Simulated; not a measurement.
# Hg6S4Cl4, PBE: a self-consistent calculation at fixed positions

Program: an electronic-structure code (development build), plane waves with its own PAW datasets. The cell is strained, with displaced atoms. It was generated, and needn't be a real material.

## Input

Lengths are in Å, energies in eV and positions fractional. Keys for the starting density, mixing and convergence are left out.

```yaml
crystal:
  lattice:
    - [-4.516607, 4.520353, 4.525517]
    - [4.501814, -4.519858, 4.51023]
    - [4.515637, 4.518889, -4.525023]
  atoms:
    - { symbol: Hg, position: [0.255973, 0.584957, 0.319447] }
    - { symbol: Hg, position: [0.753165, 0.976926, 0.191464] }
    - { symbol: Hg, position: [0.284907, 0.243227, 0.548517] }
    - { symbol: Hg, position: [0.226689, 0.748265, 0.95594] }
    - { symbol: Hg, position: [0.532537, 0.291481, 0.227761] }
    - { symbol: Hg, position: [0.953108, 0.190785, 0.71277] }
    - { symbol: S, position: [0.528624, 0.514421, 0.507833] }
    - { symbol: S, position: [0.509962, 0.994239, 0.959957] }
    - { symbol: S, position: [0.958391, 0.496995, 0.994603] }
    - { symbol: S, position: [0.034039, 0.988379, 0.518933] }
    - { symbol: Cl, position: [0.004604, 0.033729, 0.025943] }
    - { symbol: Cl, position: [0.510788, 0.999396, 0.490925] }
    - { symbol: Cl, position: [0.465617, 0.509064, 0.000797] }
    - { symbol: Cl, position: [0.015916, 0.4947, 0.512472] }
kpoints:
  mp_grid: { grid: [3, 3, 3], shift: [0.0, 0.5, 0.0] }
magnetization:
  spin_polarized: false
scf:
  occupations: { method: fermi_dirac }
  lower_state_search: "off"
hamiltonian:
  pseudopotentials: { kind: paw }
  xc: pbe
basis:
  ecutwfc: 420
```

## Result

- Free energy: -90810.9274 eV per cell, -6486.4948 eV per atom (its zero depends on the PAW datasets)
- Energy extrapolated to zero smearing: -90810.9274 eV per cell
- Valence electrons: 172
- k-points at the start of the run: 14
- Spin: not polarised

Electrons near each atom are the smooth valence density's integral over a sphere (radii in Å: Hg 1.40, S 1.32, Cl 1.28). The spheres may overlap, only waves up to 11 Å⁻¹ are summed, and the values aren't ionic charges.

| Atom | Electrons |
|---|---|
| Hg 1 | 18.52 |
| Hg 2 | 18.62 |
| Hg 3 | 18.72 |
| Hg 4 | 18.54 |
| Hg 5 | 18.60 |
| Hg 6 | 18.64 |
| S 7 | 5.33 |
| S 8 | 5.47 |
| S 9 | 5.18 |
| S 10 | 5.63 |
| Cl 11 | 6.17 |
| Cl 12 | 6.18 |
| Cl 13 | 6.17 |
| Cl 14 | 6.17 |

Long-wave Fourier components of the smooth valence density, as its integral over the cell times exp(-iG·r), in electrons:

| h k l | d, Å | Re | Im |
|---|---|---|---|
| 1 0 -1 | 6.393 | -8.52 | -19.4 |
| 1 0 0 | 6.391 | -1.97 | -26.3 |
| 0 1 -1 | 6.390 | -0.46 | 22.9 |
| 1 -1 0 | 6.385 | -3.85 | 27.5 |
| 0 0 1 | 6.383 | -2.71 | -21.4 |
| 0 1 0 | 6.372 | 4.52 | -22.2 |
| 1 -1 1 | 4.520 | -23.1 | 1.54 |
| 1 1 -1 | 4.518 | -22.5 | 9.47 |
| 1 -1 -1 | 4.509 | -19.6 | -5.70 |
| 2 0 -1 | 3.692 | 11.1 | -23.8 |
| 1 1 -2 | 3.692 | -15.7 | -31.4 |
| 2 -1 0 | 3.691 | -12.1 | 34.4 |
| 0 1 -2 | 3.690 | 26.0 | 39.4 |
| 2 -1 -1 | 3.688 | -15.0 | 26.2 |

This state isn't known to be the ground state.
